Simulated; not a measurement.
# Rh2LaTl4, HSE06: a self-consistent calculation at fixed positions

Program: an electronic-structure code (development build), plane waves with its own PAW datasets. The cell is a crystal's, with a point defect. It was generated, and needn't be a real material.

## Input

Lengths are in Å, energies in eV and positions fractional. Keys for the starting density, mixing and convergence are left out.

```yaml
crystal:
  lattice:
    - [4.628643, -0.012722, -0.001239]
    - [2.328879, -5.219089, -0.00856]
    - [0.002197, -0.01231, -8.169824]
  atoms:
    - { symbol: Rh, position: [0.794233, 0.440753, 0.780574] }
    - { symbol: Rh, position: [0.270163, 0.542582, 0.203083] }
    - { symbol: La, position: [0.935322, 0.090026, 0.241477] }
    - { symbol: Tl, position: [0.310124, 0.32249, 0.944541] }
    - { symbol: Tl, position: [0.670335, 0.702476, 0.441795] }
    - { symbol: Tl, position: [0.635813, 0.755649, 0.019237] }
    - { symbol: Tl, position: [0.383843, 0.288629, 0.564063] }
kpoints:
  mp_grid: { grid: [3, 2, 1], shift: [0, 0, 0] }
magnetization:
  spin_polarized: false
scf:
  occupations: { method: gaussian, width: 0.2268 }
hamiltonian:
  pseudopotentials: { kind: paw }
  xc: hse06
basis:
  ecutwfc: 420
```

## Result

The hybrid ran on the mesh above. Its free energy and density were then corrected to a 4×4×3 mesh, by adding the change that a PBE run showed between the two meshes.

- Free energy: -64854.5080 eV per cell, -9264.9297 eV per atom (its zero depends on the PAW datasets)
- Valence electrons: 97
- k-points at the start of the run: 4
- Spin: not polarised

Electrons near each atom are the smooth valence density's integral over a sphere (radii in Å: Rh 1.40, La 1.40, Tl 1.40). The spheres may overlap, only waves up to 11 Å⁻¹ are summed, and the values aren't ionic charges.

| Atom | Electrons |
|---|---|
| Rh 1 | 16.22 |
| Rh 2 | 16.37 |
| La 3 | 8.13 |
| Tl 4 | 11.52 |
| Tl 5 | 11.26 |
| Tl 6 | 11.40 |
| Tl 7 | 11.25 |

Long-wave Fourier components of the smooth valence density, as its integral over the cell times exp(-iG·r), in electrons:

| h k l | d, Å | Re | Im |
|---|---|---|---|
| 0 0 1 | 8.170 | 9.12 | -5.84 |
| 0 1 0 | 5.213 | -31.0 | -4.47 |
| 0 1 1 | 4.400 | 10.9 | -5.31 |
| 0 1 -1 | 4.388 | -20.5 | 7.90 |
| 1 1 0 | 4.239 | -11.6 | 0.67 |
| 1 0 0 | 4.222 | -13.1 | 2.36 |
| 0 0 2 | 4.085 | -0.73 | 0.11 |
| 1 1 1 | 3.765 | 14.0 | -9.10 |
| 1 1 -1 | 3.760 | -15.5 | 9.68 |
| 1 0 -1 | 3.752 | 15.1 | -2.69 |
| 1 0 1 | 3.749 | -11.8 | -5.33 |
| 0 1 2 | 3.220 | 9.29 | 5.32 |
| 0 1 -2 | 3.211 | 11.0 | 6.55 |
| 1 1 2 | 2.944 | -9.72 | -2.36 |

This state isn't known to be the ground state.
